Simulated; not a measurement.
# PdO2Ag2, a composed functional: a self-consistent calculation at fixed positions

Program: an electronic-structure code (development build), plane waves with its own PAW datasets. The cell is strained, with displaced atoms. It was generated, and needn't be a real material.

## Input

Lengths are in Å, energies in eV and positions fractional. Keys for the starting density, mixing and convergence are left out.

```yaml
crystal:
  lattice:
    - [0.007817, 3.018746, 0.029676]
    - [4.57637, 0.011838, 0.030753]
    - [2.258683, 1.466468, -4.906037]
  atoms:
    - { symbol: Pd, position: [0.029793, 0.991412, 0.912392], spin: 1.0 }
    - { symbol: O, position: [0.392794, 0.858962, 0.27567], spin: 0.0 }
    - { symbol: O, position: [0.654146, 0.140022, 0.694784], spin: 0.0 }
    - { symbol: Ag, position: [0.382319, 0.324415, 0.278221], spin: 0.0 }
    - { symbol: Ag, position: [0.641425, 0.63281, 0.707798], spin: 0.0 }
kpoints:
  mp_grid: { grid: [4, 3, 2], shift: [0, 0, 0] }
magnetization:
  spin_polarized: true
scf:
  occupations: { method: fermi_dirac }
hamiltonian:
  pseudopotentials: { kind: paw }
  xc: { exchange: pbe, correlation: pbe, exx: { coeff: 0.23 } }
basis:
  ecutwfc: 420
```

## Result

The hybrid ran on the mesh above. Its free energy and density were then corrected to a 6×4×4 mesh, by adding the change that a PBE run showed between the two meshes.

- Free energy: -23289.4258 eV per cell, -4657.8852 eV per atom (its zero depends on the PAW datasets)
- Valence electrons: 68
- k-points at the start of the run: 14
- Spin: collinear, with every site's spin moment under 0.01 μB

Electrons near each atom are the smooth valence density's integral over a sphere (radii in Å: Pd 1.40, O 0.95, Ag 1.40). The spheres may overlap, only waves up to 11 Å⁻¹ are summed, and the values aren't ionic charges.

| Atom | Electrons |
|---|---|
| Pd 1 | 17.79 |
| O 2 | 5.52 |
| O 3 | 5.80 |
| Ag 4 | 18.00 |
| Ag 5 | 18.04 |

Long-wave Fourier components of the smooth valence density, as its integral over the cell times exp(-iG·r), in electrons:

| h k l | d, Å | Re | Im |
|---|---|---|---|
| 0 0 1 | 4.935 | 3.07 | 7.21 |
| 0 1 0 | 4.173 | 3.53 | -1.45 |
| 0 1 1 | 4.130 | -2.73 | 4.82 |
| 1 0 0 | 2.902 | -11.6 | 0.06 |
| 1 0 1 | 2.871 | -7.80 | 4.63 |
| 0 1 -1 | 2.688 | 23.3 | -2.38 |
| 0 1 2 | 2.655 | 16.1 | 12.4 |
| 1 1 1 | 2.525 | 23.3 | 6.72 |
| 1 -1 0 | 2.514 | 23.2 | -5.72 |
| 0 0 2 | 2.468 | -21.6 | 5.80 |
| 0 2 1 | 2.288 | 32.7 | 12.1 |
| 1 1 0 | 2.270 | 5.61 | -1.49 |
| 1 -1 -1 | 2.248 | 6.21 | -6.18 |
| 1 0 -1 | 2.246 | 29.0 | -9.33 |

This state isn't known to be the ground state.
